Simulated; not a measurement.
# O2Sn4, PBE: a self-consistent calculation at fixed positions

Program: an electronic-structure code (development build), plane waves with its own PAW datasets. The cell is a known structure type with other elements put in, then strained and with its atoms displaced. It was generated, and needn't be a real material.

## Input

Lengths are in Å, energies in eV and positions fractional. Keys for the starting density, mixing and convergence are left out.

```yaml
crystal:
  lattice:
    - [-3.336822, 3.340258, 2.732695]
    - [3.337219, -3.339217, 2.731908]
    - [3.337376, 3.339771, -2.731421]
  atoms:
    - { symbol: O, position: [0.195182, 0.222266, 0.987491] }
    - { symbol: O, position: [0.707053, 0.729519, 0.983629] }
    - { symbol: Sn, position: [0.616339, 0.12977, 0.78438] }
    - { symbol: Sn, position: [0.173063, 0.329518, 0.543886] }
    - { symbol: Sn, position: [0.361028, 0.87823, 0.198577] }
    - { symbol: Sn, position: [0.814249, 0.624395, 0.497959] }
kpoints:
  mp_grid: { grid: [4, 4, 4], shift: [0.0, 0.0, 0.0] }
magnetization:
  spin_polarized: false
scf:
  occupations: { method: fermi_dirac }
  lower_state_search: "off"
hamiltonian:
  pseudopotentials: { kind: paw }
  xc: pbe
basis:
  ecutwfc: 420
```

## Result

- Free energy: -25226.7527 eV per cell, -4204.4588 eV per atom (its zero depends on the PAW datasets)
- Energy extrapolated to zero smearing: -25226.6947 eV per cell
- Valence electrons: 68
- k-points at the start of the run: 36
- Spin: not polarised

Electrons near each atom are the smooth valence density's integral over a sphere (radii in Å: O 0.95, Sn 1.40). The spheres may overlap, only waves up to 11 Å⁻¹ are summed, and the values aren't ionic charges.

| Atom | Electrons |
|---|---|
| O 1 | 5.38 |
| O 2 | 5.38 |
| Sn 3 | 12.09 |
| Sn 4 | 12.05 |
| Sn 5 | 12.08 |
| Sn 6 | 12.05 |

Long-wave Fourier components of the smooth valence density, as its integral over the cell times exp(-iG·r), in electrons:

| h k l | d, Å | Re | Im |
|---|---|---|---|
| 0 0 1 | 4.722 | -4.69 | 4.07 |
| 1 -1 0 | 4.721 | -0.84 | -1.46 |
| 1 0 0 | 4.230 | -5.05 | -0.55 |
| 0 1 -1 | 4.229 | -0.35 | 3.50 |
| 0 1 0 | 4.229 | 2.49 | -2.12 |
| 1 0 -1 | 4.228 | -0.27 | -1.63 |
| 1 -1 1 | 3.340 | -5.55 | 4.00 |
| 1 -1 -1 | 3.337 | -0.78 | 0.32 |
| 1 1 -1 | 2.732 | 20.8 | 1.54 |
| 1 0 1 | 2.622 | -16.5 | -1.10 |
| 2 -1 0 | 2.621 | 24.3 | 0.96 |
| 0 1 -2 | 2.621 | -17.9 | -0.21 |
| 1 -2 1 | 2.620 | 20.3 | -4.03 |
| 0 1 1 | 2.620 | 22.7 | 0.56 |

This state isn't known to be the ground state.
